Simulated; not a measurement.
# NaCl, r2SCAN: a self-consistent calculation at fixed positions

Program: an electronic-structure code (development build), plane waves with its own PAW datasets. The cell matches entry 9006379 of the Crystallography Open Database, at 0.995 times its volume per atom.

## Input

Lengths are in Å, energies in eV and positions fractional. Keys for the starting density, mixing and convergence are left out.

```yaml
crystal:
  lattice:
    - [0.0, 2.84527783, 2.84527783]
    - [2.84527783, 0.0, 2.84527783]
    - [2.84527783, 2.84527783, 0.0]
  atoms:
    - { symbol: Na, position: [0.0, 0.0, 0.0] }
    - { symbol: Cl, position: [0.5, 0.5, 0.5] }
kpoints:
  mp_grid: { grid: [6, 6, 6], shift: [0.0, 0.0, 0.0] }
magnetization:
  spin_polarized: false
scf:
  occupations: { method: gaussian, width: 0.0442 }
  lower_state_search: "off"
hamiltonian:
  pseudopotentials: { kind: paw }
  xc: r2scan
basis:
  ecutwfc: 500
```

## Result

- Free energy: -2576.3205 eV per cell, -1288.1603 eV per atom (its zero depends on the PAW datasets)
- Energy extrapolated to zero smearing: -2576.3205 eV per cell
- Valence electrons: 16
- k-points at the start of the run: 16
- Spin: not polarised

Electrons near each atom are the smooth valence density's integral over a sphere (radii in Å: Na 1.40, Cl 1.28). The spheres may overlap, only waves up to 11 Å⁻¹ are summed, and the values aren't ionic charges.

| Atom | Electrons |
|---|---|
| Na 1 | 8.23 |
| Cl 2 | 6.25 |

Long-wave Fourier components of the smooth valence density, as its integral over the cell times exp(-iG·r), in electrons:

| h k l | d, Å | Re | Im |
|---|---|---|---|
| 0 0 1 | 3.285 | 2.87 | 0.00 |
| 0 1 0 | 3.285 | 2.87 | 0.00 |
| 1 0 0 | 3.285 | 2.87 | 0.00 |
| 1 1 1 | 3.285 | 2.87 | 0.00 |
| 0 1 1 | 2.845 | 9.79 | 0.00 |
| 1 0 1 | 2.845 | 9.79 | 0.00 |
| 1 1 0 | 2.845 | 9.79 | 0.00 |
| 0 1 -1 | 2.012 | 6.75 | 0.00 |
| 1 0 -1 | 2.012 | 6.75 | 0.00 |
| 1 1 2 | 2.012 | 6.75 | 0.00 |
| 1 2 1 | 2.012 | 6.75 | 0.00 |
| 1 -1 0 | 2.012 | 6.75 | 0.00 |
| 2 1 1 | 2.012 | 6.75 | 0.00 |
| 0 1 2 | 1.716 | 4.03 | 0.00 |

This state isn't known to be the ground state.
